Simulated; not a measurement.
# Th2Te2O2, r2SCAN: a self-consistent calculation at fixed positions

Program: an electronic-structure code (development build), plane waves with its own PAW datasets. The cell is strained, with displaced atoms. It was generated, and needn't be a real material.

## Input

Lengths are in Å, energies in eV and positions fractional. Keys for the starting density, mixing and convergence are left out.

```yaml
crystal:
  lattice:
    - [3.924609, -0.140073, 0.081305]
    - [-0.140073, 4.257695, -0.08933]
    - [0.148675, -0.163349, 8.088273]
  atoms:
    - { symbol: Th, position: [0.267292, 0.242975, 0.171632] }
    - { symbol: Th, position: [0.746015, 0.739426, 0.81007] }
    - { symbol: Te, position: [0.218791, 0.245274, 0.642326] }
    - { symbol: Te, position: [0.764693, 0.787343, 0.378271] }
    - { symbol: O, position: [0.76303, 0.249146, 0.999788] }
    - { symbol: O, position: [0.259767, 0.789683, 0.002503] }
kpoints:
  mp_grid: { grid: [5, 4, 3], shift: [0.0, 0.5, 0.5] }
magnetization:
  spin_polarized: false
scf:
  occupations: { method: fermi_dirac }
  lower_state_search: "off"
hamiltonian:
  pseudopotentials: { kind: paw }
  xc: r2scan
basis:
  ecutwfc: 500
```

## Result

- Free energy: -41626.9751 eV per cell, -6937.8292 eV per atom (its zero depends on the PAW datasets)
- Energy extrapolated to zero smearing: -41626.9732 eV per cell
- Valence electrons: 68
- k-points at the start of the run: 30
- Spin: not polarised

Electrons near each atom are the smooth valence density's integral over a sphere (radii in Å: Th 1.40, Te 1.40, O 0.95). The spheres may overlap, only waves up to 11 Å⁻¹ are summed, and the values aren't ionic charges.

| Atom | Electrons |
|---|---|
| Th 1 | 8.47 |
| Th 2 | 8.44 |
| Te 3 | 14.32 |
| Te 4 | 14.26 |
| O 5 | 5.70 |
| O 6 | 5.71 |

Long-wave Fourier components of the smooth valence density, as its integral over the cell times exp(-iG·r), in electrons:

| h k l | d, Å | Re | Im |
|---|---|---|---|
| 0 0 1 | 8.079 | 0.14 | 1.66 |
| 0 1 0 | 4.248 | 4.35 | -0.49 |
| 0 0 2 | 4.039 | 0.48 | -0.76 |
| 1 0 0 | 3.916 | 2.65 | 0.20 |
| 0 1 -1 | 3.822 | -7.22 | 0.54 |
| 0 1 1 | 3.700 | 5.73 | -3.72 |
| 1 0 1 | 3.576 | 4.22 | -0.34 |
| 1 0 -1 | 3.474 | -8.74 | -2.95 |
| 0 1 -2 | 2.986 | 25.2 | 0.03 |
| 1 -1 0 | 2.981 | 17.0 | 1.70 |
| 0 1 2 | 2.872 | -21.6 | 3.11 |
| 1 0 2 | 2.865 | -23.1 | 1.05 |
| 1 -1 1 | 2.849 | -18.5 | -1.58 |
| 1 1 0 | 2.787 | -14.9 | -0.90 |

This state isn't known to be the ground state.
